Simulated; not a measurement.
# TmZn5, r2SCAN: a self-consistent calculation at fixed positions

Program: an electronic-structure code (development build), plane waves with its own PAW datasets. The cell is a known structure type with other elements put in, at an estimated volume. It was generated, and needn't be a real material.

## Input

Lengths are in Å, energies in eV and positions fractional. Keys for the starting density, mixing and convergence are left out.

```yaml
crystal:
  lattice:
    - [5.30705, 0.0, 0.0]
    - [-2.653525, 4.596042, 0.0]
    - [0.0, 0.0, 4.183089]
  atoms:
    - { symbol: Tm, position: [0.0, 0.0, 0.0] }
    - { symbol: Zn, position: [0.3333, 0.6667, 0.0] }
    - { symbol: Zn, position: [0.6666, 0.3333, 0.0] }
    - { symbol: Zn, position: [0.5, 0.0, 0.5] }
    - { symbol: Zn, position: [0.5, 0.5, 0.5] }
    - { symbol: Zn, position: [0.0, 0.5, 0.5] }
kpoints:
  mp_grid: { grid: [4, 4, 4], shift: [0.0, 0.0, 0.5] }
magnetization:
  spin_polarized: false
scf:
  occupations: { method: gaussian, width: 0.0213 }
hamiltonian:
  pseudopotentials: { kind: paw }
  xc: r2scan
basis:
  ecutwfc: 500
```

## Result

- Free energy: -29551.8810 eV per cell, -4925.3135 eV per atom (its zero depends on the PAW datasets)
- Energy extrapolated to zero smearing: -29551.8785 eV per cell
- Valence electrons: 83
- k-points at the start of the run: 32 (the crystal's symmetry wasn't imposed)
- Spin: not polarised

Electrons near each atom are the smooth valence density's integral over a sphere (radii in Å: Tm 1.40, Zn 1.40). The spheres may overlap, only waves up to 11 Å⁻¹ are summed, and the values aren't ionic charges.

| Atom | Electrons |
|---|---|
| Tm 1 | 20.82 |
| Zn 2 | 11.49 |
| Zn 3 | 11.49 |
| Zn 4 | 11.45 |
| Zn 5 | 11.45 |
| Zn 6 | 11.45 |

Long-wave Fourier components of the smooth valence density, as the integral over the cell of the density times exp(-iG·r), in electrons:

| h k l | d, Å | Re | Im |
|---|---|---|---|
| 0 1 0 | 4.596 | -1.21 | 0.00 |
| 1 0 0 | 4.596 | -1.22 | 0.00 |
| 1 -1 0 | 4.596 | -1.22 | 0.00 |
| 0 0 1 | 4.183 | 8.57 | 0.00 |
| 0 1 1 | 3.094 | 16.0 | 0.00 |
| 0 1 -1 | 3.094 | 16.0 | 0.00 |
| 1 0 1 | 3.094 | 16.0 | 0.00 |
| 1 0 -1 | 3.094 | 16.0 | 0.00 |
| 1 -1 1 | 3.094 | 16.0 | 0.00 |
| 1 -1 -1 | 3.094 | 16.0 | 0.00 |
| 1 1 0 | 2.654 | 22.4 | 0.00 |
| 1 -2 0 | 2.654 | 22.4 | 0.00 |
| 2 -1 0 | 2.654 | 22.4 | 0.01 |
| 0 2 0 | 2.298 | 27.4 | 0.00 |

This state isn't known to be the ground state. Spin polarisation was switched off, and a magnetic state may lie much lower.
